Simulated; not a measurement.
# FeCl2, a composed functional: a self-consistent calculation at fixed positions

Program: an electronic-structure code (development build), plane waves with its own PAW datasets. The cell matches entry 9015296 of the Crystallography Open Database, at 1.008 times its volume per atom.

## Input

Lengths are in Å, energies in eV and positions fractional. Keys for the starting density, mixing and convergence are left out.

```yaml
crystal:
  lattice:
    - [3.607466, 0.0, 0.0]
    - [-1.803733, 1.041382, 5.84233]
    - [-1.803733, -3.124157, 0.0]
  atoms:
    - { symbol: Fe, position: [0.0, 0.0, 0.0], spin: 4.0 }
    - { symbol: Cl, position: [0.17666, 0.765, 0.58833] }
    - { symbol: Cl, position: [0.82334, 0.235, 0.41167] }
kpoints:
  mp_grid: { grid: [4, 2, 4], shift: [0, 0, 0] }
magnetization:
  spin_polarized: true
scf:
  occupations: { method: gaussian, width: 0.0489 }
hamiltonian:
  pseudopotentials: { kind: paw }
  xc: { preset: r2scan0, exx: 0.053 }
basis:
  ecutwfc: 500
```

## Result

The hybrid ran on the mesh above. Its free energy and density were then corrected to a 6×3×6 mesh, by adding the change that an r2SCAN run showed between the two meshes.

- Free energy: -6655.7849 eV per cell, -2218.5950 eV per atom (its zero depends on the PAW datasets)
- Valence electrons: 30
- k-points at the start of the run: 14
- Spin: collinear
- Total spin moment of the cell: about 4.0 μB

Electrons near each atom are the smooth valence density's integral over a sphere (radii in Å: Fe 1.40, Cl 1.28). The spheres may overlap, only waves up to 11 Å⁻¹ are summed, and the values aren't ionic charges. The spin moments are the program's own, from other spheres that don't overlap.

| Atom | Electrons | Spin moment, μB |
|---|---|---|
| Fe 1 | 15.03 | 3.60 |
| Cl 2 | 6.28 | 0.12 |
| Cl 3 | 6.28 | 0.12 |

Long-wave Fourier components of the smooth valence density, as its integral over the cell times exp(-iG·r), in electrons:

| h k l | d, Å | Re | Im |
|---|---|---|---|
| 0 1 0 | 5.842 | 15.3 | 0.00 |
| 0 0 1 | 3.076 | 5.21 | 0.00 |
| 1 0 -1 | 3.076 | 5.21 | 0.00 |
| 1 -1 0 | 3.076 | 5.29 | 0.00 |
| 0 1 -1 | 2.943 | 14.2 | 0.00 |
| 1 0 0 | 2.943 | 14.1 | 0.00 |
| 1 -1 -1 | 2.943 | 14.2 | 0.00 |
| 0 2 0 | 2.921 | 4.61 | 0.00 |
| 0 1 1 | 2.544 | 6.91 | 0.00 |
| 1 1 -1 | 2.544 | 6.91 | 0.00 |
| 1 -2 0 | 2.544 | 7.07 | 0.00 |
| 0 2 -1 | 2.332 | 13.8 | 0.00 |
| 1 1 0 | 2.332 | 13.7 | 0.00 |
| 1 -2 -1 | 2.332 | 13.8 | 0.00 |

This state isn't known to be the ground state.
